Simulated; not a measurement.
# O6H6Gd2, PBE: a self-consistent calculation at fixed positions

Program: an electronic-structure code (development build), plane waves with its own PAW datasets. The cell is strained, with displaced atoms. It was generated, and needn't be a real material.

## Input

Lengths are in Å, energies in eV and positions fractional. Keys for the starting density, mixing and convergence are left out.

```yaml
crystal:
  lattice:
    - [3.063461, 5.251422, -0.005719]
    - [-3.115119, 5.281246, 0.060875]
    - [-0.038206, 0.018269, 3.567727]
  atoms:
    - { symbol: O, position: [0.367098, 0.936364, 0.256923] }
    - { symbol: O, position: [0.072807, 0.301253, 0.753353] }
    - { symbol: O, position: [0.69882, 0.383382, 0.27196] }
    - { symbol: O, position: [0.615881, 0.075176, 0.770901] }
    - { symbol: O, position: [0.911231, 0.691072, 0.258389] }
    - { symbol: O, position: [0.305909, 0.597005, 0.742943] }
    - { symbol: H, position: [0.260218, 0.864324, 0.24825] }
    - { symbol: H, position: [0.109586, 0.137113, 0.719736] }
    - { symbol: H, position: [0.894167, 0.236948, 0.239554] }
    - { symbol: H, position: [0.743124, 0.128549, 0.734774] }
    - { symbol: H, position: [0.88487, 0.861657, 0.265399] }
    - { symbol: H, position: [0.106707, 0.770506, 0.731095] }
    - { symbol: Gd, position: [0.31298, 0.357715, 0.293208] }
    - { symbol: Gd, position: [0.641802, 0.672062, 0.740151] }
kpoints:
  mp_grid: { grid: [4, 4, 5], shift: [0.0, 0.5, 0.0] }
magnetization:
  spin_polarized: false
scf:
  occupations: { method: fermi_dirac }
  lower_state_search: "off"
hamiltonian:
  pseudopotentials: { kind: paw }
  xc: pbe
basis:
  ecutwfc: 420
```

## Result

- Free energy: -22158.5952 eV per cell, -1582.7568 eV per atom (its zero depends on the PAW datasets)
- Energy extrapolated to zero smearing: -22157.8309 eV per cell
- Valence electrons: 78
- k-points at the start of the run: 40
- Spin: not polarised

Electrons near each atom are the smooth valence density's integral over a sphere (radii in Å: O 0.95, H 0.66, Gd 1.40). The spheres may overlap, only waves up to 11 Å⁻¹ are summed, and the values aren't ionic charges.

| Atom | Electrons |
|---|---|
| O 1 | 5.88 |
| O 2 | 5.90 |
| O 3 | 5.76 |
| O 4 | 5.82 |
| O 5 | 5.86 |
| O 6 | 5.76 |
| H 7 | 1.13 |
| H 8 | 1.18 |
| H 9 | 0.79 |
| H 10 | 1.03 |
| H 11 | 1.04 |
| H 12 | 0.70 |
| Gd 13 | 15.91 |
| Gd 14 | 15.85 |

Long-wave Fourier components of the smooth valence density, as its integral over the cell times exp(-iG·r), in electrons:

| h k l | d, Å | Re | Im |
|---|---|---|---|
| 0 1 0 | 5.351 | -16.3 | 0.47 |
| 1 0 0 | 5.306 | -14.5 | -1.92 |
| 1 1 0 | 5.266 | -13.5 | -0.89 |
| 0 0 1 | 3.567 | -4.82 | 0.40 |
| 1 -1 0 | 3.089 | 10.3 | 4.56 |
| 1 2 0 | 3.065 | 9.08 | -2.25 |
| 2 1 0 | 3.040 | 9.57 | 2.66 |
| 0 1 1 | 3.001 | -6.84 | 2.35 |
| 1 0 -1 | 2.979 | 11.8 | 4.96 |
| 1 1 1 | 2.967 | 11.5 | -0.35 |
| 1 0 1 | 2.942 | -9.32 | -0.77 |
| 1 1 -1 | 2.939 | -9.76 | -2.02 |
| 0 1 -1 | 2.936 | 12.5 | 0.13 |
| 0 2 0 | 2.675 | -7.83 | 0.96 |

This state isn't known to be the ground state.
